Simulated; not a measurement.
# Sb2In2Se, r2SCAN: a self-consistent calculation at fixed positions

Program: an electronic-structure code (development build), plane waves with its own PAW datasets. The cell is a known structure type with other elements put in, at an estimated volume. It was generated, and needn't be a real material.

## Input

Lengths are in Å, energies in eV and positions fractional. Keys for the starting density, mixing and convergence are left out.

```yaml
crystal:
  lattice:
    - [2.012443, 3.485649, 0.0]
    - [-2.012443, 3.485649, 0.0]
    - [0.0, -2.323766, 9.590338]
  atoms:
    - { symbol: Sb, position: [0.3942, 0.3942, 0.1826] }
    - { symbol: Sb, position: [0.6058, 0.6058, 0.8174] }
    - { symbol: In, position: [0.7854, 0.7854, 0.3562] }
    - { symbol: In, position: [0.2146, 0.2146, 0.6438] }
    - { symbol: Se, position: [0.0, 0.0, 0.0] }
kpoints:
  mp_grid: { grid: [5, 5, 2], shift: [0.5, 0.5, 0.0] }
magnetization:
  spin_polarized: false
scf:
  occupations: { method: fermi_dirac }
  lower_state_search: "off"
hamiltonian:
  pseudopotentials: { kind: paw }
  xc: r2scan
basis:
  ecutwfc: 500
```

## Result

- Free energy: -29698.9898 eV per cell, -5939.7980 eV per atom (its zero depends on the PAW datasets)
- Energy extrapolated to zero smearing: -29698.9275 eV per cell
- Valence electrons: 72
- k-points at the start of the run: 18
- Spin: not polarised

Electrons near each atom are the smooth valence density's integral over a sphere (radii in Å: Sb 1.40, In 1.40, Se 1.40). The spheres may overlap, only waves up to 11 Å⁻¹ are summed, and the values aren't ionic charges.

| Atom | Electrons |
|---|---|
| Sb 1 | 13.11 |
| Sb 2 | 13.11 |
| In 3 | 11.42 |
| In 4 | 11.42 |
| Se 5 | 14.93 |

Long-wave Fourier components of the smooth valence density, as its integral over the cell times exp(-iG·r), in electrons:

| h k l | d, Å | Re | Im |
|---|---|---|---|
| 0 0 1 | 9.590 | 11.8 | 0.00 |
| 0 0 2 | 4.795 | -6.96 | 0.00 |
| 1 1 -1 | 3.460 | -0.06 | 0.00 |
| 1 1 0 | 3.388 | 1.31 | 0.00 |
| 0 1 -1 | 3.388 | 1.31 | 0.00 |
| 1 0 -1 | 3.388 | 1.31 | 0.00 |
| 0 0 3 | 3.197 | 7.90 | 0.00 |
| 0 1 1 | 3.137 | 4.78 | 0.00 |
| 1 0 1 | 3.137 | 4.78 | 0.00 |
| 1 1 -2 | 3.137 | 4.74 | 0.00 |
| 0 1 -2 | 2.981 | 41.6 | 0.00 |
| 1 0 -2 | 2.981 | 41.6 | 0.00 |
| 1 1 1 | 2.981 | 41.6 | 0.00 |
| 0 1 2 | 2.658 | -2.50 | 0.00 |

This state isn't known to be the ground state.
